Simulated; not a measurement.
# Tl6Mo2N8, PBE: a self-consistent calculation at fixed positions

Program: an electronic-structure code (development build), plane waves with its own PAW datasets. The cell is a known structure type with other elements put in, at an estimated volume. It was generated, and needn't be a real material.

## Input

Lengths are in Å, energies in eV and positions fractional. Keys for the starting density, mixing and convergence are left out.

```yaml
crystal:
  lattice:
    - [7.394046, 0.0, 0.0]
    - [0.0, 6.405012, 0.0]
    - [0.0, 0.0, 5.996866]
  atoms:
    - { symbol: Tl, position: [0.2512, 0.8455, 0.6592] }
    - { symbol: Tl, position: [0.2488, 0.1545, 0.1592] }
    - { symbol: Tl, position: [0.7488, 0.8455, 0.6592] }
    - { symbol: Tl, position: [0.7512, 0.1545, 0.1592] }
    - { symbol: Tl, position: [0.0, 0.3205, 0.6775] }
    - { symbol: Tl, position: [0.5, 0.6795, 0.1775] }
    - { symbol: Mo, position: [0.0, 0.674, 0.16] }
    - { symbol: Mo, position: [0.5, 0.326, 0.66] }
    - { symbol: "N", position: [0.752, 0.842, 0.025] }
    - { symbol: "N", position: [0.748, 0.158, 0.525] }
    - { symbol: "N", position: [0.248, 0.842, 0.025] }
    - { symbol: "N", position: [0.252, 0.158, 0.525] }
    - { symbol: "N", position: [0.0, 0.295, 0.104] }
    - { symbol: "N", position: [0.5, 0.705, 0.604] }
    - { symbol: "N", position: [0.0, 0.68, 0.59] }
    - { symbol: "N", position: [0.5, 0.32, 0.09] }
kpoints:
  mp_grid: { grid: [3, 3, 3], shift: [0.5, 0.5, 0.5] }
magnetization:
  spin_polarized: false
scf:
  occupations: { method: gaussian, width: 0.0335 }
  lower_state_search: "off"
hamiltonian:
  pseudopotentials: { kind: paw }
  xc: pbe
basis:
  ecutwfc: 420
```

## Result

- Free energy: -81627.8970 eV per cell, -5101.7436 eV per atom (its zero depends on the PAW datasets)
- Energy extrapolated to zero smearing: -81627.8949 eV per cell
- Valence electrons: 146
- k-points at the start of the run: 8
- Spin: not polarised

Electrons near each atom are the smooth valence density's integral over a sphere (radii in Å: Tl 1.40, Mo 1.40, N 1.02). The spheres may overlap, only waves up to 11 Å⁻¹ are summed, and the values aren't ionic charges.

| Atom | Electrons |
|---|---|
| Tl 1 | 11.61 |
| Tl 2 | 11.61 |
| Tl 3 | 11.61 |
| Tl 4 | 11.61 |
| Tl 5 | 11.28 |
| Tl 6 | 11.28 |
| Mo 7 | 12.15 |
| Mo 8 | 12.15 |
| N 9 | 4.72 |
| N 10 | 4.72 |
| N 11 | 4.72 |
| N 12 | 4.72 |
| N 13 | 4.74 |
| N 14 | 4.74 |
| N 15 | 4.64 |
| N 16 | 4.64 |

Long-wave Fourier components of the smooth valence density, as its integral over the cell times exp(-iG·r), in electrons:

| h k l | d, Å | Re | Im |
|---|---|---|---|
| 0 1 0 | 6.405 | 8.04 | 0.00 |
| 1 1 0 | 4.841 | 0.00 | 0.69 |
| 1 -1 0 | 4.841 | 0.00 | -0.69 |
| 1 0 1 | 4.658 | 2.71 | -1.30 |
| 1 0 -1 | 4.658 | 2.71 | 1.30 |
| 0 1 1 | 4.378 | -2.30 | 1.55 |
| 0 1 -1 | 4.378 | 2.30 | 1.55 |
| 1 1 1 | 3.767 | -0.10 | 0.08 |
| 1 1 -1 | 3.767 | -0.10 | -0.08 |
| 1 -1 1 | 3.767 | -0.10 | 0.08 |
| 1 -1 -1 | 3.767 | -0.10 | -0.08 |
| 2 0 0 | 3.697 | 1.90 | 0.00 |
| 0 2 0 | 3.203 | -46.0 | 0.00 |
| 2 1 0 | 3.202 | -43.5 | 0.00 |

This state isn't known to be the ground state.
